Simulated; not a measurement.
# GdNi3, PBE: a self-consistent calculation at fixed positions

Program: an electronic-structure code (development build), plane waves with its own PAW datasets. The cell is a known structure type with other elements put in, then strained and with its atoms displaced. It was generated, and needn't be a real material.

## Input

Lengths are in Å, energies in eV and positions fractional. Keys for the starting density, mixing and convergence are left out.

```yaml
crystal:
  lattice:
    - [3.671222, 0.067675, 0.000156]
    - [0.067675, 3.822606, 0.023195]
    - [0.000156, 0.023195, 3.736519]
  atoms:
    - { symbol: Gd, position: [0.998405, 0.010609, 0.954105] }
    - { symbol: Ni, position: [0.992117, 0.478108, 0.484501] }
    - { symbol: Ni, position: [0.559147, 0.976784, 0.471317] }
    - { symbol: Ni, position: [0.568421, 0.522268, 0.897593] }
kpoints:
  mp_grid: { grid: [5, 5, 5], shift: [0.5, 0.5, 0.0] }
magnetization:
  spin_polarized: false
scf:
  occupations: { method: fermi_dirac }
  lower_state_search: "off"
hamiltonian:
  pseudopotentials: { kind: paw }
  xc: pbe
basis:
  ecutwfc: 420
```

## Result

- Free energy: -26844.0124 eV per cell, -6711.0031 eV per atom (its zero depends on the PAW datasets)
- Energy extrapolated to zero smearing: -26843.5921 eV per cell
- Valence electrons: 72
- k-points at the start of the run: 63
- Spin: not polarised

Electrons near each atom are the smooth valence density's integral over a sphere (radii in Å: Gd 1.40, Ni 1.38). The spheres may overlap, only waves up to 11 Å⁻¹ are summed, and the values aren't ionic charges.

| Atom | Electrons |
|---|---|
| Gd 1 | 16.50 |
| Ni 2 | 18.00 |
| Ni 3 | 17.98 |
| Ni 4 | 18.06 |

Long-wave Fourier components of the smooth valence density, as its integral over the cell times exp(-iG·r), in electrons:

| h k l | d, Å | Re | Im |
|---|---|---|---|
| 0 1 0 | 3.821 | -2.31 | 1.38 |
| 0 0 1 | 3.736 | -5.67 | 8.40 |
| 1 0 0 | 3.669 | -0.16 | 12.5 |
| 1 1 0 | 2.696 | -4.85 | -7.01 |
| 0 1 1 | 2.688 | -1.67 | -5.24 |
| 0 1 -1 | 2.655 | -0.25 | 6.71 |
| 1 0 -1 | 2.618 | 1.00 | 2.54 |
| 1 0 1 | 2.618 | -3.64 | -4.21 |
| 1 -1 0 | 2.600 | -2.27 | 4.46 |
| 1 1 1 | 2.195 | 40.5 | 5.14 |
| 1 1 -1 | 2.177 | 32.2 | -16.4 |
| 1 -1 -1 | 2.143 | 32.9 | -19.5 |
| 1 -1 1 | 2.126 | 38.3 | 2.77 |
| 0 2 0 | 1.910 | 35.0 | 2.06 |

This state isn't known to be the ground state.
